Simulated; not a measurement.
# Ca4Sn2Se10, PBE: a self-consistent calculation at fixed positions

Program: an electronic-structure code (development build), plane waves with its own PAW datasets. The cell is a known structure type with other elements put in, at an estimated volume. It was generated, and needn't be a real material.

## Input

Lengths are in Å, energies in eV and positions fractional. Keys for the starting density, mixing and convergence are left out.

```yaml
crystal:
  lattice:
    - [7.933597, 0.0, 0.0]
    - [0.0, 11.378135, 0.0]
    - [0.0, 0.0, 4.003781]
  atoms:
    - { symbol: Ca, position: [0.4336, 0.16937, 0.5] }
    - { symbol: Ca, position: [0.5664, 0.83063, 0.5] }
    - { symbol: Ca, position: [0.9336, 0.33063, 0.5] }
    - { symbol: Ca, position: [0.0664, 0.66937, 0.5] }
    - { symbol: Sn, position: [0.0, 0.0, 0.0] }
    - { symbol: Sn, position: [0.5, 0.5, 0.0] }
    - { symbol: Se, position: [0.81432, 0.07439, 0.5] }
    - { symbol: Se, position: [0.18568, 0.92561, 0.5] }
    - { symbol: Se, position: [0.31432, 0.42561, 0.5] }
    - { symbol: Se, position: [0.68568, 0.57439, 0.5] }
    - { symbol: Se, position: [0.15009, 0.2012, 0.0] }
    - { symbol: Se, position: [0.84991, 0.7988, 0.0] }
    - { symbol: Se, position: [0.65009, 0.2988, 0.0] }
    - { symbol: Se, position: [0.34991, 0.7012, 0.0] }
    - { symbol: Se, position: [0.5, 0.0, 0.0] }
    - { symbol: Se, position: [0.0, 0.5, 0.0] }
kpoints:
  mp_grid: { grid: [3, 2, 5], shift: [0.5, 0.0, 0.5] }
magnetization:
  spin_polarized: false
scf:
  occupations: { method: fermi_dirac }
  lower_state_search: "off"
hamiltonian:
  pseudopotentials: { kind: paw }
  xc: pbe
basis:
  ecutwfc: 420
```

## Result

- Free energy: -74021.2779 eV per cell, -4626.3299 eV per atom (its zero depends on the PAW datasets)
- Energy extrapolated to zero smearing: -74021.1239 eV per cell
- Valence electrons: 228
- k-points at the start of the run: 12
- Spin: not polarised

Electrons near each atom are the smooth valence density's integral over a sphere (radii in Å: Ca 1.40, Sn 1.40, Se 1.40). The spheres may overlap, only waves up to 11 Å⁻¹ are summed, and the values aren't ionic charges.

| Atom | Electrons |
|---|---|
| Ca 1 | 8.48 |
| Ca 2 | 8.48 |
| Ca 3 | 8.48 |
| Ca 4 | 8.48 |
| Sn 5 | 12.40 |
| Sn 6 | 12.40 |
| Se 7 | 15.02 |
| Se 8 | 15.02 |
| Se 9 | 15.02 |
| Se 10 | 15.02 |
| Se 11 | 15.06 |
| Se 12 | 15.06 |
| Se 13 | 15.06 |
| Se 14 | 15.06 |
| Se 15 | 14.99 |
| Se 16 | 14.99 |

Long-wave Fourier components of the smooth valence density, as its integral over the cell times exp(-iG·r), in electrons:

| h k l | d, Å | Re | Im |
|---|---|---|---|
| 1 1 0 | 6.508 | 10.7 | 0.00 |
| 1 -1 0 | 6.508 | 10.7 | 0.00 |
| 0 2 0 | 5.689 | 21.5 | 0.00 |
| 1 2 0 | 4.623 | 4.19 | 0.00 |
| 1 -2 0 | 4.623 | -4.19 | 0.00 |
| 0 0 1 | 4.004 | 17.9 | 0.00 |
| 2 0 0 | 3.967 | 13.0 | 0.00 |
| 2 1 0 | 3.746 | -11.6 | 0.00 |
| 2 -1 0 | 3.746 | 11.6 | 0.00 |
| 1 3 0 | 3.422 | -1.98 | 0.00 |
| 1 -3 0 | 3.422 | -1.98 | 0.00 |
| 1 1 1 | 3.410 | -2.84 | 0.00 |
| 1 1 -1 | 3.410 | -2.84 | 0.00 |
| 1 -1 1 | 3.410 | -2.84 | 0.00 |

This state isn't known to be the ground state.
